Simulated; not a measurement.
# Cl6TiRb2K, PBE +U: a self-consistent calculation at fixed positions

Program: an electronic-structure code (development build), plane waves with its own PAW datasets. The cell is a known structure type with other elements put in, then strained and with its atoms displaced. It was generated, and needn't be a real material.

## Input

Lengths are in Å, energies in eV and positions fractional. Keys for the starting density, mixing and convergence are left out.

```yaml
crystal:
  lattice:
    - [-0.002851, 5.071701, 5.044107]
    - [5.118956, 0.001428, 5.039828]
    - [5.116794, 5.065261, 0.00359]
  atoms:
    - { symbol: Cl, position: [0.786798, 0.214759, 0.215886] }
    - { symbol: Cl, position: [0.215485, 0.772177, 0.224533] }
    - { symbol: Cl, position: [0.214535, 0.768754, 0.791823] }
    - { symbol: Cl, position: [0.774343, 0.218517, 0.787097] }
    - { symbol: Cl, position: [0.215677, 0.225996, 0.785422] }
    - { symbol: Cl, position: [0.790113, 0.786585, 0.218386] }
    - { symbol: Ti, position: [0.002207, 0.00508, 0.001397] }
    - { symbol: Rb, position: [0.246859, 0.254741, 0.256906] }
    - { symbol: Rb, position: [0.73932, 0.747853, 0.762829] }
    - { symbol: K, position: [0.514023, 0.496753, 0.494004] }
kpoints:
  mp_grid: { grid: [3, 3, 3], shift: [0.5, 0.5, 0.0] }
magnetization:
  spin_polarized: true
scf:
  occupations: { method: cold, width: 0.1635 }
hamiltonian:
  pseudopotentials: { kind: paw }
  xc: pbe
  hubbard:
    projectors: all-electron-ortho-atomic
    sites: [{ species: Ti, l: d, u: 4.25, j: 0.57 }]
    double_counting: amf
basis:
  ecutwfc: 420
```

## Result

- Free energy: -17066.3102 eV per cell, -1706.6310 eV per atom (its zero depends on the PAW datasets)
- Energy extrapolated to zero smearing: -17066.3102 eV per cell
- Valence electrons: 81
- k-points at the start of the run: 14
- Spin: collinear
- Total spin moment of the cell: about 1.0 μB

Electrons near each atom are the smooth valence density's integral over a sphere (radii in Å: Cl 1.28, Ti 1.40, Rb 1.40, K 1.40). The spheres may overlap, only waves up to 11 Å⁻¹ are summed, and the values aren't ionic charges. The spin moments are the program's own, from other spheres that don't overlap.

| Atom | Electrons | Spin moment, μB |
|---|---|---|
| Cl 1 | 6.38 | 0.02 |
| Cl 2 | 6.36 | 0.02 |
| Cl 3 | 6.33 | 0.01 |
| Cl 4 | 6.35 | 0.02 |
| Cl 5 | 6.36 | 0.01 |
| Cl 6 | 6.38 | 0.01 |
| Ti 7 | 11.93 | 0.61 |
| Rb 8 | 7.44 | 0.00 |
| Rb 9 | 7.44 | 0.00 |
| K 10 | 7.93 | 0.00 |

Eigenvalues of the Hubbard occupation matrices (spin up; spin down):

- Ti 7 3d: 0.12 0.13 0.27 0.31 0.97; 0.10 0.14 0.14 0.30 0.33

Long-wave Fourier components of the smooth valence density, as its integral over the cell times exp(-iG·r), in electrons:

| h k l | d, Å | Re | Im |
|---|---|---|---|
| 1 0 0 | 5.866 | 10.1 | 0.49 |
| 1 1 1 | 5.862 | 10.3 | -0.37 |
| 0 1 0 | 5.859 | 8.68 | -0.37 |
| 0 0 1 | 5.856 | 10.6 | -0.54 |
| 0 1 1 | 5.119 | 15.8 | -0.01 |
| 1 0 1 | 5.068 | 15.6 | -0.94 |
| 1 1 0 | 5.040 | 15.9 | 0.43 |
| 1 -1 0 | 3.603 | 16.5 | 0.67 |
| 1 1 2 | 3.600 | 16.8 | -2.00 |
| 1 0 -1 | 3.592 | 17.0 | 0.79 |
| 1 2 1 | 3.591 | 16.7 | -0.39 |
| 2 1 1 | 3.576 | 16.8 | -0.68 |
| 0 1 -1 | 3.571 | 16.5 | 0.60 |
| 1 -1 -1 | 3.081 | 1.06 | 1.24 |

This state isn't known to be the ground state.
